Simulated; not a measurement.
# Pb2OYb6, a composed functional: a self-consistent calculation at fixed positions

Program: an electronic-structure code (development build), plane waves with its own PAW datasets. The cell is a crystal's, with a point defect. It was generated, and needn't be a real material.

## Input

Lengths are in Å, energies in eV and positions fractional. Keys for the starting density, mixing and convergence are left out.

```yaml
crystal:
  lattice:
    - [9.939184, 0.116748, -0.038862]
    - [0.058374, 4.929764, -0.007064]
    - [-0.019431, -0.007064, 4.930031]
  atoms:
    - { symbol: Pb, position: [0.008852, 0.993866, 0.003309] }
    - { symbol: Pb, position: [0.500694, 0.019513, 0.991719] }
    - { symbol: O, position: [0.76128, 0.502091, 0.511401] }
    - { symbol: Yb, position: [0.033128, 0.491967, 0.497094] }
    - { symbol: Yb, position: [0.511119, 0.515921, 0.502228] }
    - { symbol: Yb, position: [0.263968, 0.002428, 0.510097] }
    - { symbol: Yb, position: [0.757439, 0.996238, 0.489833] }
    - { symbol: Yb, position: [0.219309, 0.459682, 0.000726] }
    - { symbol: Yb, position: [0.752097, 0.547085, 0.977836] }
kpoints:
  mp_grid: { grid: [2, 4, 4], shift: [0.0, 0.0, 0.5] }
magnetization:
  spin_polarized: false
scf:
  occupations: { method: fermi_dirac }
  lower_state_search: "off"
hamiltonian:
  pseudopotentials: { kind: paw }
  xc: { exchange: pbe, correlation: none }
basis:
  ecutwfc: 420
```

## Result

- Free energy: -106193.1571 eV per cell, -11799.2397 eV per atom (its zero depends on the PAW datasets)
- Energy extrapolated to zero smearing: -106192.9367 eV per cell
- Valence electrons: 178
- k-points at the start of the run: 16
- Spin: not polarised

Electrons near each atom are the smooth valence density's integral over a sphere (radii in Å: Pb 1.40, O 0.95, Yb 1.40). The spheres may overlap, only waves up to 11 Å⁻¹ are summed, and the values aren't ionic charges.

| Atom | Electrons |
|---|---|
| Pb 1 | 12.18 |
| Pb 2 | 12.15 |
| O 3 | 5.63 |
| Yb 4 | 22.10 |
| Yb 5 | 22.04 |
| Yb 6 | 22.07 |
| Yb 7 | 22.06 |
| Yb 8 | 22.12 |
| Yb 9 | 22.08 |

Long-wave Fourier components of the smooth valence density, as its integral over the cell times exp(-iG·r), in electrons:

| h k l | d, Å | Re | Im |
|---|---|---|---|
| 1 0 0 | 9.937 | 3.72 | 2.45 |
| 2 0 0 | 4.968 | -24.3 | -13.3 |
| 0 0 1 | 4.930 | -24.3 | 3.38 |
| 0 1 0 | 4.929 | -22.7 | 1.16 |
| 1 1 0 | 4.457 | -16.5 | -5.14 |
| 1 0 -1 | 4.430 | 5.66 | -1.34 |
| 1 0 1 | 4.403 | 4.02 | -4.34 |
| 1 -1 0 | 4.375 | 6.98 | -0.93 |
| 2 1 0 | 3.541 | -15.8 | 17.8 |
| 2 0 -1 | 3.513 | -10.2 | -0.53 |
| 0 1 -1 | 3.490 | -11.2 | 1.19 |
| 2 0 1 | 3.486 | -10.9 | -5.55 |
| 0 1 1 | 3.481 | -12.5 | -3.44 |
| 2 -1 0 | 3.459 | -11.9 | 19.7 |

This state isn't known to be the ground state.
